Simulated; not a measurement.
# La2O2, a composed functional: a self-consistent calculation at fixed positions

Program: an electronic-structure code (development build), plane waves with its own PAW datasets. The cell is a known structure type with other elements put in, then strained and with its atoms displaced. It was generated, and needn't be a real material.

## Input

Lengths are in Å, energies in eV and positions fractional. Keys for the starting density, mixing and convergence are left out.

```yaml
crystal:
  lattice:
    - [3.6708, -0.041896, -0.036773]
    - [-1.871683, 3.234012, 0.108855]
    - [-0.059659, 0.169478, 6.075622]
  atoms:
    - { symbol: La, position: [0.340486, 0.680692, 0.99186] }
    - { symbol: La, position: [0.689711, 0.328849, 0.493419] }
    - { symbol: O, position: [0.313474, 0.68642, 0.387139] }
    - { symbol: O, position: [0.679003, 0.352664, 0.880295] }
kpoints:
  mp_grid: { grid: [6, 6, 3], shift: [0.5, 0.5, 0.5] }
magnetization:
  spin_polarized: false
scf:
  occupations: { method: fermi_dirac }
  lower_state_search: "off"
hamiltonian:
  pseudopotentials: { kind: paw }
  xc: { exchange: r2scan, correlation: pbe }
basis:
  ecutwfc: 500
```

## Result

- Free energy: -13669.6146 eV per cell, -3417.4037 eV per atom (its zero depends on the PAW datasets)
- Energy extrapolated to zero smearing: -13669.5556 eV per cell
- Valence electrons: 34
- k-points at the start of the run: 54
- Spin: not polarised

Electrons near each atom are the smooth valence density's integral over a sphere (radii in Å: La 1.40, O 0.95). The spheres may overlap, only waves up to 11 Å⁻¹ are summed, and the values aren't ionic charges.

| Atom | Electrons |
|---|---|
| La 1 | 8.55 |
| La 2 | 8.64 |
| O 3 | 5.88 |
| O 4 | 5.86 |

Long-wave Fourier components of the smooth valence density, as its integral over the cell times exp(-iG·r), in electrons:

| h k l | d, Å | Re | Im |
|---|---|---|---|
| 0 0 1 | 6.068 | -0.18 | 0.25 |
| 1 -1 0 | 3.216 | -10.8 | -0.46 |
| 0 1 0 | 3.209 | -8.67 | 0.69 |
| 1 0 0 | 3.156 | -7.78 | 0.32 |
| 0 0 2 | 3.034 | 9.28 | 9.95 |
| 0 1 1 | 2.904 | 4.43 | 0.42 |
| 1 -1 -1 | 2.895 | -3.27 | 0.24 |
| 1 0 1 | 2.813 | -5.78 | -0.74 |
| 1 -1 1 | 2.791 | 5.65 | 1.16 |
| 1 0 -1 | 2.787 | 4.39 | -0.17 |
| 0 1 -1 | 2.773 | -5.16 | 1.45 |
| 0 1 2 | 2.268 | -2.85 | -3.41 |
| 1 -1 -2 | 2.257 | -3.70 | 4.75 |
| 1 0 2 | 2.199 | -2.12 | -3.18 |

This state isn't known to be the ground state.
